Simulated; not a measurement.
# Hg2SiSe4, PBE: a self-consistent calculation at fixed positions

Program: an electronic-structure code (development build), plane waves with its own PAW datasets. The cell is a known structure type with other elements put in, then strained and with its atoms displaced. It was generated, and needn't be a real material.

## Input

Lengths are in Å, energies in eV and positions fractional. Keys for the starting density, mixing and convergence are left out.

```yaml
crystal:
  lattice:
    - [-0.015222, 5.836203, -0.007592]
    - [5.746993, -0.015222, -0.018931]
    - [2.884652, 2.918016, -5.724427]
  atoms:
    - { symbol: Hg, position: [0.771178, 0.225024, 0.51076] }
    - { symbol: Hg, position: [0.511072, 0.497583, 0.021363] }
    - { symbol: Si, position: [0.231737, 0.729429, 0.518468] }
    - { symbol: Se, position: [0.097523, 0.72027, 0.209917] }
    - { symbol: Se, position: [0.280675, 0.372944, 0.804121] }
    - { symbol: Se, position: [0.623858, 0.065945, 0.23691] }
    - { symbol: Se, position: [0.879708, 0.842185, 0.796126] }
kpoints:
  mp_grid: { grid: [4, 4, 3], shift: [0.0, 0.5, 0.0] }
magnetization:
  spin_polarized: false
scf:
  occupations: { method: fermi_dirac }
  lower_state_search: "off"
hamiltonian:
  pseudopotentials: { kind: paw }
  xc: pbe
basis:
  ecutwfc: 420
```

## Result

- Free energy: -50139.9271 eV per cell, -7162.8467 eV per atom (its zero depends on the PAW datasets)
- Energy extrapolated to zero smearing: -50139.9264 eV per cell
- Valence electrons: 108
- k-points at the start of the run: 24
- Spin: not polarised

Electrons near each atom are the smooth valence density's integral over a sphere (radii in Å: Hg 1.40, Si 1.40, Se 1.40). The spheres may overlap, only waves up to 11 Å⁻¹ are summed, and the values aren't ionic charges.

| Atom | Electrons |
|---|---|
| Hg 1 | 18.48 |
| Hg 2 | 18.71 |
| Si 3 | 3.17 |
| Se 4 | 14.80 |
| Se 5 | 14.96 |
| Se 6 | 14.94 |
| Se 7 | 15.10 |

Long-wave Fourier components of the smooth valence density, as its integral over the cell times exp(-iG·r), in electrons:

| h k l | d, Å | Re | Im |
|---|---|---|---|
| 0 0 1 | 5.711 | 10.6 | -1.71 |
| 1 0 1 | 5.203 | -10.0 | -7.62 |
| 1 0 0 | 5.191 | -5.36 | 13.0 |
| 0 1 1 | 5.147 | -12.8 | 7.15 |
| 0 1 0 | 5.120 | -6.45 | -4.71 |
| 1 -1 0 | 4.106 | 0.78 | 2.81 |
| 1 1 1 | 4.084 | -3.01 | -0.87 |
| 1 -1 -1 | 3.338 | 38.5 | -41.3 |
| 1 1 2 | 3.332 | 29.0 | -49.4 |
| 1 -1 1 | 3.329 | 23.4 | 30.7 |
| 1 1 0 | 3.312 | 20.0 | 41.9 |
| 1 0 2 | 3.193 | -13.4 | 16.0 |
| 1 0 -1 | 3.185 | -15.5 | -20.2 |
| 0 1 2 | 3.184 | -15.1 | -17.7 |

This state isn't known to be the ground state.
